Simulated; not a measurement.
# O4Cs2Sb3, a composed functional: a self-consistent calculation at fixed positions

Program: an electronic-structure code (development build), plane waves with its own PAW datasets. The system is an isolated atom, molecule or cluster in a periodic box.

## Input

Lengths are in Å, energies in eV and positions fractional. Keys for the starting density, mixing and convergence are left out.

```yaml
crystal:
  lattice:
    - [14.77806, 0.0, 0.0]
    - [0.0, 14.77806, 0.0]
    - [0.0, 0.0, 14.77806]
  atoms:
    - { symbol: O, position: [0.497051654, 0.524552644, 0.353071288] }
    - { symbol: O, position: [0.395772515, 0.583264029, 0.51578304] }
    - { symbol: Cs, position: [0.398720861, 0.317329671, 0.662711752] }
    - { symbol: Cs, position: [0.601279139, 0.317329671, 0.337288248] }
    - { symbol: Sb, position: [0.5, 0.5, 0.5] }
    - { symbol: Sb, position: [0.398720861, 0.607816673, 0.662711752] }
    - { symbol: Sb, position: [0.601279139, 0.607816673, 0.337288248] }
    - { symbol: O, position: [0.502948346, 0.524552644, 0.646928712] }
    - { symbol: O, position: [0.604227485, 0.583264029, 0.48421696] }
kpoints:
  mp_grid: { grid: [1, 1, 1], shift: [0, 0, 0] }
magnetization:
  spin_polarized: false
scf:
  occupations: { method: fermi_dirac }
hamiltonian:
  pseudopotentials: { kind: paw }
  xc: { exchange: pbe, correlation: pbe, exx: { coeff: 0.152 } }
total_charge: 1
basis:
  ecutwfc: 420
```

## Result

- Free energy: -33067.7281 eV per cell, -3674.1920 eV per atom (its zero depends on the PAW datasets)
- Valence electrons: 86
- k-points at the start of the run: 1
- Spin: not polarised

Electrons near each atom are the smooth valence density's integral over a sphere (radii in Å: O 0.95, Cs 1.40, Sb 1.40). The spheres may overlap, only waves up to 11 Å⁻¹ are summed, and the values aren't ionic charges.

| Atom | Electrons |
|---|---|
| O 1 | 5.63 |
| O 2 | 5.61 |
| Cs 3 | 6.66 |
| Cs 4 | 6.66 |
| Sb 5 | 13.31 |
| Sb 6 | 13.03 |
| Sb 7 | 13.03 |
| O 8 | 5.63 |
| O 9 | 5.61 |

Long-wave Fourier components of the smooth valence density, as its integral over the cell times exp(-iG·r), in electrons:

| h k l | d, Å | Re | Im |
|---|---|---|---|
| 0 0 1 | 14.778 | -57.5 | 0.00 |
| 0 1 0 | 14.778 | -66.4 | 11.6 |
| 1 0 0 | 14.778 | -72.4 | 0.00 |
| 0 1 1 | 10.450 | 46.5 | -9.06 |
| 0 1 -1 | 10.450 | 46.5 | -9.06 |
| 1 0 1 | 10.450 | 71.5 | 0.00 |
| 1 0 -1 | 10.450 | 26.8 | 0.00 |
| 1 1 0 | 10.450 | 57.1 | -9.59 |
| 1 -1 0 | 10.450 | 57.1 | 9.59 |
| 1 1 1 | 8.532 | -54.7 | 9.62 |
| 1 1 -1 | 8.532 | -26.2 | 5.11 |
| 1 -1 1 | 8.532 | -54.7 | -9.62 |
| 1 -1 -1 | 8.532 | -26.2 | -5.11 |
| 0 0 2 | 7.389 | 3.13 | 0.00 |

This state isn't known to be the ground state.
